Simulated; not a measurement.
# Er4P8Cu4, PBE: a self-consistent calculation at fixed positions

Program: an electronic-structure code (development build), plane waves with its own PAW datasets. The cell matches entry 1531905 of the Crystallography Open Database, at 1.003 times its volume per atom.

## Input

Lengths are in Å, energies in eV and positions fractional. Keys for the starting density, mixing and convergence are left out.

```yaml
crystal:
  lattice:
    - [3.740748, 0.0, 0.0]
    - [0.0, 19.258298, 0.0]
    - [-0.005866, 0.0, 3.731739]
  atoms:
    - { symbol: Er, position: [0.2305, 0.11717, 0.7509] }
    - { symbol: Er, position: [0.2695, 0.61717, 0.7491] }
    - { symbol: Er, position: [0.7695, 0.88283, 0.2491] }
    - { symbol: Er, position: [0.7305, 0.38283, 0.2509] }
    - { symbol: P, position: [0.289, 0.9989, 0.245] }
    - { symbol: P, position: [0.211, 0.4989, 0.255] }
    - { symbol: P, position: [0.711, 0.0011, 0.755] }
    - { symbol: P, position: [0.789, 0.5011, 0.745] }
    - { symbol: Cu, position: [0.2301, 0.2514, 0.2512] }
    - { symbol: Cu, position: [0.2699, 0.7514, 0.2488] }
    - { symbol: Cu, position: [0.7699, 0.7486, 0.7488] }
    - { symbol: Cu, position: [0.7301, 0.2486, 0.7512] }
    - { symbol: P, position: [0.2309, 0.3302, 0.7522] }
    - { symbol: P, position: [0.2691, 0.8302, 0.7478] }
    - { symbol: P, position: [0.7691, 0.6698, 0.2478] }
    - { symbol: P, position: [0.7309, 0.1698, 0.2522] }
kpoints:
  mp_grid: { grid: [5, 1, 5], shift: [0.0, 0.5, 0.0] }
magnetization:
  spin_polarized: false
scf:
  occupations: { method: fermi_dirac }
  lower_state_search: "off"
hamiltonian:
  pseudopotentials: { kind: paw }
  xc: pbe
basis:
  ecutwfc: 420
```

## Result

- Free energy: -80903.3039 eV per cell, -5056.4565 eV per atom (its zero depends on the PAW datasets)
- Energy extrapolated to zero smearing: -80902.2539 eV per cell
- Valence electrons: 204
- k-points at the start of the run: 13
- Spin: not polarised

Electrons near each atom are the smooth valence density's integral over a sphere (radii in Å: Er 1.40, P 1.39, Cu 1.40). The spheres may overlap, only waves up to 11 Å⁻¹ are summed, and the values aren't ionic charges.

| Atom | Electrons |
|---|---|
| Er 1 | 20.13 |
| Er 2 | 20.13 |
| Er 3 | 20.13 |
| Er 4 | 20.13 |
| P 5 | 4.50 |
| P 6 | 4.50 |
| P 7 | 4.50 |
| P 8 | 4.50 |
| Cu 9 | 18.89 |
| Cu 10 | 18.89 |
| Cu 11 | 18.89 |
| Cu 12 | 18.89 |
| P 13 | 4.71 |
| P 14 | 4.71 |
| P 15 | 4.71 |
| P 16 | 4.71 |

Long-wave Fourier components of the smooth valence density, as its integral over the cell times exp(-iG·r), in electrons:

| h k l | d, Å | Re | Im |
|---|---|---|---|
| 0 2 0 | 9.629 | -57.1 | 0.00 |
| 0 4 0 | 4.815 | 3.55 | 0.00 |
| 1 1 0 | 3.672 | 2.79 | 0.00 |
| 1 -1 0 | 3.672 | 2.79 | 0.00 |
| 0 1 1 | 3.664 | 0.53 | 0.00 |
| 0 1 -1 | 3.664 | 0.53 | 0.00 |
| 1 2 0 | 3.487 | -53.5 | 0.00 |
| 1 -2 0 | 3.487 | 53.5 | 0.00 |
| 0 2 1 | 3.480 | 56.3 | 0.00 |
| 0 2 -1 | 3.480 | -56.3 | 0.00 |
| 1 3 0 | 3.232 | -5.21 | 0.00 |
| 1 -3 0 | 3.232 | -5.21 | 0.00 |
| 0 3 1 | 3.226 | 0.16 | 0.00 |
| 0 3 -1 | 3.226 | 0.16 | 0.00 |

This state isn't known to be the ground state.
